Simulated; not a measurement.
# Ge2Zr2F12, a composed functional: a self-consistent calculation at fixed positions

Program: an electronic-structure code (development build), plane waves with its own PAW datasets. The cell is a known structure type with other elements put in, at an estimated volume. It was generated, and needn't be a real material.

## Input

Lengths are in Å, energies in eV and positions fractional. Keys for the starting density, mixing and convergence are left out.

```yaml
crystal:
  lattice:
    - [6.424918, 0.0, 0.0]
    - [0.0, 5.101823, 0.0]
    - [-2.789702, 0.0, 6.196087]
  atoms:
    - { symbol: Ge, position: [0.75, 0.031, 0.25] }
    - { symbol: Ge, position: [0.25, 0.969, 0.75] }
    - { symbol: Zr, position: [0.75, 0.48265, 0.75] }
    - { symbol: Zr, position: [0.25, 0.51735, 0.25] }
    - { symbol: F, position: [0.6795, 0.205, 0.9173] }
    - { symbol: F, position: [0.8205, 0.205, 0.5827] }
    - { symbol: F, position: [0.3205, 0.795, 0.0827] }
    - { symbol: F, position: [0.1795, 0.795, 0.4173] }
    - { symbol: F, position: [0.9184, 0.6849, 0.0332] }
    - { symbol: F, position: [0.5816, 0.6849, 0.4668] }
    - { symbol: F, position: [0.0816, 0.3151, 0.9668] }
    - { symbol: F, position: [0.4184, 0.3151, 0.5332] }
    - { symbol: F, position: [0.5101, 0.6842, 0.8082] }
    - { symbol: F, position: [0.9899, 0.6842, 0.6918] }
    - { symbol: F, position: [0.4899, 0.3158, 0.1918] }
    - { symbol: F, position: [0.0101, 0.3158, 0.3082] }
kpoints:
  mp_grid: { grid: [3, 4, 3], shift: [0.5, 0.0, 0.5] }
magnetization:
  spin_polarized: false
scf:
  occupations: { method: fermi_dirac }
  lower_state_search: "off"
hamiltonian:
  pseudopotentials: { kind: paw }
  xc: { exchange: b88, correlation: pbe }
basis:
  ecutwfc: 420
```

## Result

- Free energy: -26738.9652 eV per cell, -1671.1853 eV per atom (its zero depends on the PAW datasets)
- Energy extrapolated to zero smearing: -26738.9652 eV per cell
- Valence electrons: 136
- k-points at the start of the run: 15
- Spin: not polarised

Electrons near each atom are the smooth valence density's integral over a sphere (radii in Å: Ge 1.40, Zr 1.40, F 0.96). The spheres may overlap, only waves up to 11 Å⁻¹ are summed, and the values aren't ionic charges.

| Atom | Electrons |
|---|---|
| Ge 1 | 12.32 |
| Ge 2 | 12.32 |
| Zr 3 | 10.61 |
| Zr 4 | 10.61 |
| F 5 | 6.75 |
| F 6 | 6.75 |
| F 7 | 6.75 |
| F 8 | 6.75 |
| F 9 | 6.78 |
| F 10 | 6.78 |
| F 11 | 6.78 |
| F 12 | 6.78 |
| F 13 | 6.76 |
| F 14 | 6.76 |
| F 15 | 6.76 |
| F 16 | 6.76 |

Long-wave Fourier components of the smooth valence density, as its integral over the cell times exp(-iG·r), in electrons:

| h k l | d, Å | Re | Im |
|---|---|---|---|
| 1 0 -1 | 5.542 | 8.28 | 0.00 |
| 0 1 0 | 5.102 | -8.02 | 0.00 |
| 0 1 1 | 3.938 | -6.99 | 0.00 |
| 0 1 -1 | 3.938 | 6.99 | 0.00 |
| 1 1 0 | 3.847 | 14.3 | 0.00 |
| 1 -1 0 | 3.847 | -14.3 | 0.00 |
| 1 1 -1 | 3.753 | -38.6 | 0.00 |
| 1 -1 -1 | 3.753 | -38.6 | 0.00 |
| 1 0 1 | 3.585 | 0.27 | 0.00 |
| 0 0 2 | 3.098 | -16.1 | 0.00 |
| 1 1 1 | 2.933 | 20.2 | 0.00 |
| 1 -1 1 | 2.933 | 20.2 | 0.00 |
| 2 0 0 | 2.929 | -11.0 | 0.00 |
| 1 1 -2 | 2.812 | -15.4 | 0.00 |

This state isn't known to be the ground state.
